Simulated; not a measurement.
# ZnBr2, revPBE: a self-consistent calculation at fixed positions

Program: an electronic-structure code (development build), plane waves with its own PAW datasets. The cell is a known structure type with other elements put in, then strained and with its atoms displaced. It was generated, and needn't be a real material.

## Input

Lengths are in Å, energies in eV and positions fractional. Keys for the starting density, mixing and convergence are left out.

```yaml
crystal:
  lattice:
    - [3.859163, -0.012453, 0.0044]
    - [-1.940366, 3.332093, -0.002039]
    - [-1.925758, 1.115163, 6.495629]
  atoms:
    - { symbol: Zn, position: [0.040221, 0.056465, 0.035609] }
    - { symbol: Br, position: [0.185246, 0.737243, 0.742802] }
    - { symbol: Br, position: [0.710648, 0.259724, 0.277021] }
kpoints:
  mp_grid: { grid: [6, 6, 3], shift: [0.0, 0.0, 0.0] }
magnetization:
  spin_polarized: false
scf:
  occupations: { method: tetrahedron }
  lower_state_search: "off"
hamiltonian:
  pseudopotentials: { kind: paw }
  xc: revpbe
basis:
  ecutwfc: 420
```

## Result

- Free energy: -8900.2216 eV per cell, -2966.7405 eV per atom (its zero depends on the PAW datasets)
- Valence electrons: 26
- k-points at the start of the run: 56
- Spin: not polarised

Electrons near each atom are the smooth valence density's integral over a sphere (radii in Å: Zn 1.40, Br 1.40). The spheres may overlap, only waves up to 11 Å⁻¹ are summed, and the values aren't ionic charges.

| Atom | Electrons |
|---|---|
| Zn 1 | 10.81 |
| Br 2 | 5.99 |
| Br 3 | 6.03 |

Long-wave Fourier components of the smooth valence density, as its integral over the cell times exp(-iG·r), in electrons:

| h k l | d, Å | Re | Im |
|---|---|---|---|
| 0 0 1 | 6.498 | 9.30 | -2.24 |
| 1 -1 -1 | 3.298 | 8.87 | 3.04 |
| 1 0 0 | 3.282 | 8.91 | -2.02 |
| 0 1 0 | 3.278 | 7.68 | -3.02 |
| 0 0 2 | 3.249 | 1.42 | -2.98 |
| 1 -1 0 | 3.168 | 2.58 | -1.10 |
| 1 0 -1 | 3.148 | 2.83 | -2.64 |
| 0 1 1 | 3.148 | 1.04 | -4.41 |
| 1 -1 -2 | 2.757 | 11.0 | 6.17 |
| 1 0 1 | 2.751 | 11.6 | -2.48 |
| 0 1 -1 | 2.747 | 12.6 | -0.71 |
| 1 -1 1 | 2.542 | 7.89 | -0.84 |
| 0 1 2 | 2.530 | 6.25 | -5.58 |
| 1 0 -2 | 2.529 | 7.84 | 1.64 |

This state isn't known to be the ground state.
